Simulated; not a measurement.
# ZrS4, revPBE: a self-consistent calculation at fixed positions

Program: an electronic-structure code (development build), plane waves with its own PAW datasets. The system is an isolated atom, molecule or cluster in a periodic box.

## Input

Lengths are in Å, energies in eV and positions fractional. Keys for the starting density, mixing and convergence are left out.

```yaml
crystal:
  lattice:
    - [11.121434, 0.0, 0.0]
    - [0.0, 10.81769, 0.0]
    - [0.0, 0.0, 10.728605]
  atoms:
    - { symbol: Zr, position: [0.481941709, 0.555404899, 0.47359992] }
    - { symbol: S, position: [0.3176434, 0.635330252, 0.329273965] }
    - { symbol: S, position: [0.47533084, 0.67343765, 0.670726035] }
    - { symbol: S, position: [0.6823566, 0.587523801, 0.376523938] }
    - { symbol: S, position: [0.44355684, 0.32656235, 0.511990428] }
kpoints:
  mp_grid: { grid: [1, 1, 1], shift: [0.0, 0.0, 0.0] }
magnetization:
  spin_polarized: false
scf:
  occupations: { method: gaussian, width: 0.0268 }
  lower_state_search: "off"
hamiltonian:
  pseudopotentials: { kind: paw }
  xc: revpbe
basis:
  ecutwfc: 420
```

## Result

- Free energy: -7804.7900 eV per cell, -1560.9580 eV per atom (its zero depends on the PAW datasets)
- Energy extrapolated to zero smearing: -7804.7694 eV per cell
- Valence electrons: 36
- k-points at the start of the run: 1
- Spin: not polarised

Electrons near each atom are the smooth valence density's integral over a sphere (radii in Å: Zr 1.40, S 1.32). The spheres may overlap, only waves up to 11 Å⁻¹ are summed, and the values aren't ionic charges.

| Atom | Electrons |
|---|---|
| Zr 1 | 9.96 |
| S 2 | 4.97 |
| S 3 | 5.01 |
| S 4 | 5.00 |
| S 5 | 4.97 |

Long-wave Fourier components of the smooth valence density, as its integral over the cell times exp(-iG·r), in electrons:

| h k l | d, Å | Re | Im |
|---|---|---|---|
| 1 0 0 | 11.121 | -26.6 | -4.10 |
| 0 1 0 | 10.818 | -24.1 | 11.0 |
| 0 0 1 | 10.729 | -25.9 | -5.34 |
| 1 1 0 | 7.754 | 18.3 | -5.14 |
| 1 -1 0 | 7.754 | 17.1 | 7.92 |
| 1 0 1 | 7.721 | 20.0 | 2.38 |
| 1 0 -1 | 7.721 | 20.4 | 2.09 |
| 0 1 1 | 7.618 | 20.3 | 0.60 |
| 0 1 -1 | 7.618 | 15.8 | -10.4 |
| 1 1 1 | 6.285 | -12.6 | -0.59 |
| 1 1 -1 | 6.285 | -13.8 | 4.71 |
| 1 -1 1 | 6.285 | -16.1 | -4.19 |
| 1 -1 -1 | 6.285 | -13.8 | -2.52 |
| 2 0 0 | 5.561 | 10.9 | 6.57 |

This state isn't known to be the ground state.
